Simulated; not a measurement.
# Sr4Cr2N6, r2SCAN: a self-consistent calculation at fixed positions

Program: an electronic-structure code (development build), plane waves with its own PAW datasets. The cell is strained, with displaced atoms. It was generated, and needn't be a real material.

## Input

Lengths are in Å, energies in eV and positions fractional. Keys for the starting density, mixing and convergence are left out.

```yaml
crystal:
  lattice:
    - [5.70761, -0.073145, 0.151917]
    - [2.495587, 5.397619, 0.105381]
    - [2.636552, 1.022163, 6.132477]
  atoms:
    - { symbol: Sr, position: [0.361244, 0.049195, 0.804615] }
    - { symbol: Sr, position: [0.669463, 0.94082, 0.206657] }
    - { symbol: Sr, position: [0.082386, 0.683358, 0.66721] }
    - { symbol: Sr, position: [0.910214, 0.336454, 0.32959] }
    - { symbol: Cr, position: [0.359325, 0.561006, 0.178755] }
    - { symbol: Cr, position: [0.634935, 0.446071, 0.818794] }
    - { symbol: "N", position: [0.120845, 0.851578, 0.243285] }
    - { symbol: "N", position: [0.87465, 0.135616, 0.757304] }
    - { symbol: "N", position: [0.305482, 0.415874, 0.000572] }
    - { symbol: "N", position: [0.685409, 0.59422, 0.00858] }
    - { symbol: "N", position: [0.409311, 0.336537, 0.417146] }
    - { symbol: "N", position: [0.602597, 0.673084, 0.573931] }
kpoints:
  mp_grid: { grid: [4, 4, 3], shift: [0.0, 0.0, 0.5] }
magnetization:
  spin_polarized: false
scf:
  occupations: { method: fermi_dirac, width: 0.0196 }
  lower_state_search: "off"
hamiltonian:
  pseudopotentials: { kind: paw }
  xc: r2scan
basis:
  ecutwfc: 500
```

## Result

- Free energy: -23307.1526 eV per cell, -1942.2627 eV per atom (its zero depends on the PAW datasets)
- Energy extrapolated to zero smearing: -23307.1526 eV per cell
- Valence electrons: 98
- k-points at the start of the run: 26
- Spin: not polarised

Electrons near each atom are the smooth valence density's integral over a sphere (radii in Å: Sr 1.40, Cr 1.40, N 1.02). The spheres may overlap, only waves up to 11 Å⁻¹ are summed, and the values aren't ionic charges.

| Atom | Electrons |
|---|---|
| Sr 1 | 8.08 |
| Sr 2 | 8.12 |
| Sr 3 | 8.13 |
| Sr 4 | 8.14 |
| Cr 5 | 15.36 |
| Cr 6 | 14.95 |
| N 7 | 4.87 |
| N 8 | 4.78 |
| N 9 | 4.98 |
| N 10 | 4.97 |
| N 11 | 4.85 |
| N 12 | 4.87 |

Long-wave Fourier components of the smooth valence density, as its integral over the cell times exp(-iG·r), in electrons:

| h k l | d, Å | Re | Im |
|---|---|---|---|
| 0 0 1 | 6.052 | 9.05 | -0.66 |
| 0 1 0 | 5.342 | -21.9 | 1.98 |
| 1 0 0 | 4.926 | -15.2 | 1.08 |
| 1 1 1 | 4.655 | 15.1 | -0.06 |
| 1 0 1 | 4.633 | -18.3 | -1.76 |
| 0 1 1 | 4.416 | -1.01 | 1.09 |
| 1 1 0 | 4.392 | 16.1 | 1.13 |
| 0 1 -1 | 3.691 | -9.95 | -1.03 |
| 1 0 -1 | 3.325 | -0.68 | 0.01 |
| 1 1 2 | 3.244 | -0.94 | -1.77 |
| 1 -1 0 | 3.152 | 7.31 | 0.20 |
| 1 0 2 | 3.063 | -10.7 | -1.98 |
| 0 0 2 | 3.026 | -20.5 | 0.09 |
| 1 1 -1 | 2.986 | -5.26 | 0.07 |

This state isn't known to be the ground state.
